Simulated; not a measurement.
# S2Tl4, r2SCAN: a self-consistent calculation at fixed positions

Program: an electronic-structure code (development build), plane waves with its own PAW datasets. The cell is a slab in vacuum. It was generated, and needn't be a real material.

## Input

Lengths are in Å, energies in eV and positions fractional. Keys for the starting density, mixing and convergence are left out.

```yaml
crystal:
  lattice:
    - [6.146267, 0.0, 0.0]
    - [-0.037915, 8.02517, 0.0]
    - [0.0, 0.0, 20.67433104]
  atoms:
    - { symbol: S, position: [0.267297, 0.249163, 0.57601015] }
    - { symbol: S, position: [0.256925, 0.74994, 0.42948927] }
    - { symbol: Tl, position: [0.763829, 0.990277, 0.49636743] }
    - { symbol: Tl, position: [0.782034, 0.527318, 0.49809437] }
    - { symbol: Tl, position: [0.253072, 0.245015, 0.41113785] }
    - { symbol: Tl, position: [0.248543, 0.737499, 0.58886215] }
kpoints:
  mp_grid: { grid: [3, 3, 1], shift: [0.5, 0.0, 0.0] }
magnetization:
  spin_polarized: false
scf:
  occupations: { method: fermi_dirac }
  lower_state_search: "off"
hamiltonian:
  pseudopotentials: { kind: paw }
  xc: r2scan
efield:
  axis: 3
  dipole_correction: true
basis:
  ecutwfc: 500
```

## Result

- Free energy: -47642.7163 eV per cell, -7940.4527 eV per atom (its zero depends on the PAW datasets)
- Energy extrapolated to zero smearing: -47642.6371 eV per cell
- Valence electrons: 64
- k-points at the start of the run: 5
- Spin: not polarised

Electrons near each atom are the smooth valence density's integral over a sphere (radii in Å: S 1.32, Tl 1.40). The spheres may overlap, only waves up to 11 Å⁻¹ are summed, and the values aren't ionic charges.

| Atom | Electrons |
|---|---|
| S 1 | 4.95 |
| S 2 | 4.98 |
| Tl 3 | 11.08 |
| Tl 4 | 11.09 |
| Tl 5 | 11.08 |
| Tl 6 | 11.09 |

Long-wave Fourier components of the smooth valence density, as its integral over the cell times exp(-iG·r), in electrons:

| h k l | d, Å | Re | Im |
|---|---|---|---|
| 0 0 1 | 20.674 | -57.8 | -0.24 |
| 0 0 2 | 10.337 | 41.8 | 0.59 |
| 0 1 0 | 8.025 | -0.37 | 2.65 |
| 0 1 1 | 7.481 | -6.55 | -3.47 |
| 0 1 -1 | 7.481 | 7.14 | -1.93 |
| 0 0 3 | 6.891 | -22.1 | -1.06 |
| 0 1 2 | 6.339 | 10.8 | 4.09 |
| 0 1 -2 | 6.339 | -10.9 | 1.51 |
| 1 0 0 | 6.146 | 2.18 | -10.9 |
| 1 0 1 | 5.891 | -1.76 | 6.34 |
| 1 0 -1 | 5.891 | -2.75 | 6.44 |
| 1 0 2 | 5.283 | 1.57 | 5.33 |
| 1 0 -2 | 5.283 | 3.28 | 5.14 |
| 0 1 3 | 5.228 | -10.7 | -4.26 |

This state isn't known to be the ground state.
